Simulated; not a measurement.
# Au2CuTe2S2, r2SCAN with spin-orbit coupling: a self-consistent calculation at fixed positions

Program: an electronic-structure code (development build), plane waves with its own PAW datasets. The cell is a known structure type with other elements put in, then strained and with its atoms displaced. It was generated, and needn't be a real material.

## Input

Lengths are in Å, energies in eV and positions fractional. Keys for the starting density, mixing and convergence are left out.

```yaml
crystal:
  lattice:
    - [1.976382, 3.380873, 0.01554]
    - [-1.828255, 3.295352, -0.030586]
    - [0.096136, -2.252813, 12.114514]
  atoms:
    - { symbol: Au, position: [0.628616, 0.536991, 0.760642] }
    - { symbol: Au, position: [0.452385, 0.460519, 0.25952] }
    - { symbol: Cu, position: [0.013134, 0.00837, 0.001395], spin: 1, spin_axis: [0.0078, -0.18282, 0.98312] }
    - { symbol: Te, position: [0.905902, 0.860414, 0.613618] }
    - { symbol: Te, position: [0.185864, 0.123202, 0.388012] }
    - { symbol: S, position: [0.319313, 0.291317, 0.868199] }
    - { symbol: S, position: [0.715281, 0.740094, 0.12622] }
kpoints:
  mp_grid: { grid: [5, 6, 2], shift: [0.0, 0.5, 0.0] }
magnetization:
  noncollinear: true
  spin_orbit: true
scf:
  occupations: { method: gaussian, width: 0.0662 }
hamiltonian:
  pseudopotentials: { kind: paw_fr }
  xc: r2scan
basis:
  ecutwfc: 500
```

## Result

- Free energy: -48683.3613 eV per cell, -6954.7659 eV per atom (its zero depends on the PAW datasets)
- Energy extrapolated to zero smearing: -48683.3574 eV per cell
- Valence electrons: 101
- k-points at the start of the run: 60
- Spin: spinor wavefunctions, with every site's spin moment under 0.01 μB

Electrons near each atom are the smooth valence density's integral over a sphere (radii in Å: Au 1.40, Cu 1.40, Te 1.40, S 1.32). The spheres may overlap, only waves up to 11 Å⁻¹ are summed, and the values aren't ionic charges.

| Atom | Electrons |
|---|---|
| Au 1 | 17.87 |
| Au 2 | 17.89 |
| Cu 3 | 18.07 |
| Te 4 | 14.00 |
| Te 5 | 14.10 |
| S 6 | 5.27 |
| S 7 | 5.18 |

Long-wave Fourier components of the smooth valence density, as its integral over the cell times exp(-iG·r), in electrons:

| h k l | d, Å | Re | Im |
|---|---|---|---|
| 0 0 1 | 12.107 | 3.31 | 0.08 |
| 0 0 2 | 6.053 | -11.8 | 3.79 |
| 0 0 3 | 4.036 | 22.4 | -0.89 |
| 1 0 0 | 3.359 | 4.65 | 0.71 |
| 1 1 -1 | 3.323 | 10.5 | -1.72 |
| 1 0 -1 | 3.300 | 23.0 | -3.03 |
| 1 1 0 | 3.278 | 24.3 | -4.63 |
| 0 1 0 | 3.221 | 3.37 | -0.18 |
| 0 1 -1 | 3.203 | 15.3 | 0.27 |
| 1 0 1 | 3.177 | -13.3 | 7.99 |
| 1 1 -2 | 3.136 | -18.4 | 3.97 |
| 1 0 -2 | 3.034 | 17.6 | 0.64 |
| 0 1 1 | 3.030 | -6.57 | -1.68 |
| 0 0 4 | 3.027 | 14.2 | -6.44 |

This state isn't known to be the ground state.
